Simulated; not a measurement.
# Rh8La4, PBE: a self-consistent calculation at fixed positions

Program: an electronic-structure code (development build), plane waves with its own PAW datasets. The cell is a slab in vacuum. It was generated, and needn't be a real material.

## Input

Lengths are in Å, energies in eV and positions fractional. Keys for the starting density, mixing and convergence are left out.

```yaml
crystal:
  lattice:
    - [5.533481, 0.0, 0.0]
    - [0.195478, -7.747844, 0.0]
    - [0.0, 0.0, 17.412707]
  atoms:
    - { symbol: Rh, position: [0.641914, 0.996441, 0.119652] }
    - { symbol: Rh, position: [0.15374, 0.504575, 0.275533] }
    - { symbol: Rh, position: [0.894797, 0.261036, 0.032545] }
    - { symbol: Rh, position: [0.404762, 0.774337, 0.20025] }
    - { symbol: Rh, position: [0.366152, 0.74862, 0.044133] }
    - { symbol: Rh, position: [0.891082, 0.267928, 0.198541] }
    - { symbol: Rh, position: [0.110335, 0.007079, 0.113068] }
    - { symbol: Rh, position: [0.621426, 0.520316, 0.272948] }
    - { symbol: La, position: [0.404464, 0.373765, 0.116733] }
    - { symbol: La, position: [0.876395, 0.852308, 0.279219] }
    - { symbol: La, position: [0.886124, 0.630365, 0.11593] }
    - { symbol: La, position: [0.366115, 0.126254, 0.275565] }
kpoints:
  mp_grid: { grid: [3, 3, 1], shift: [0.0, 0.0, 0.0] }
magnetization:
  spin_polarized: false
scf:
  occupations: { method: fermi_dirac }
  lower_state_search: "off"
hamiltonian:
  pseudopotentials: { kind: paw }
  xc: pbe
basis:
  ecutwfc: 420
```

## Result

- Free energy: -76221.7280 eV per cell, -6351.8107 eV per atom (its zero depends on the PAW datasets)
- Energy extrapolated to zero smearing: -76221.5002 eV per cell
- Valence electrons: 180
- k-points at the start of the run: 5
- Spin: not polarised

Electrons near each atom are the smooth valence density's integral over a sphere (radii in Å: Rh 1.40, La 1.40). The spheres may overlap, only waves up to 11 Å⁻¹ are summed, and the values aren't ionic charges.

| Atom | Electrons |
|---|---|
| Rh 1 | 16.14 |
| Rh 2 | 16.10 |
| Rh 3 | 15.98 |
| Rh 4 | 16.22 |
| Rh 5 | 16.04 |
| Rh 6 | 16.10 |
| Rh 7 | 16.12 |
| Rh 8 | 16.14 |
| La 9 | 8.25 |
| La 10 | 8.28 |
| La 11 | 8.27 |
| La 12 | 8.25 |

Long-wave Fourier components of the smooth valence density, as the integral over the cell of the density times exp(-iG·r), in electrons:

| h k l | d, Å | Re | Im |
|---|---|---|---|
| 0 0 1 | 17.413 | 75.1 | -130 |
| 0 0 2 | 8.706 | -40.7 | -68.9 |
| 0 1 0 | 7.748 | -1.49 | 3.05 |
| 0 1 1 | 7.079 | 20.2 | 5.37 |
| 0 1 -1 | 7.079 | 11.9 | -7.79 |
| 0 0 3 | 5.804 | -8.08 | 1.34 |
| 0 1 2 | 5.788 | 19.2 | -27.9 |
| 0 1 -2 | 5.788 | 18.7 | 20.0 |
| 1 0 0 | 5.532 | 0.67 | -0.43 |
| 1 0 1 | 5.272 | 2.92 | 3.14 |
| 1 0 -1 | 5.272 | 3.54 | -1.41 |
| 1 0 2 | 4.669 | 7.85 | -0.85 |
| 1 0 -2 | 4.669 | 3.74 | 0.56 |
| 0 1 3 | 4.645 | -20.3 | -30.4 |

This state isn't known to be the ground state.
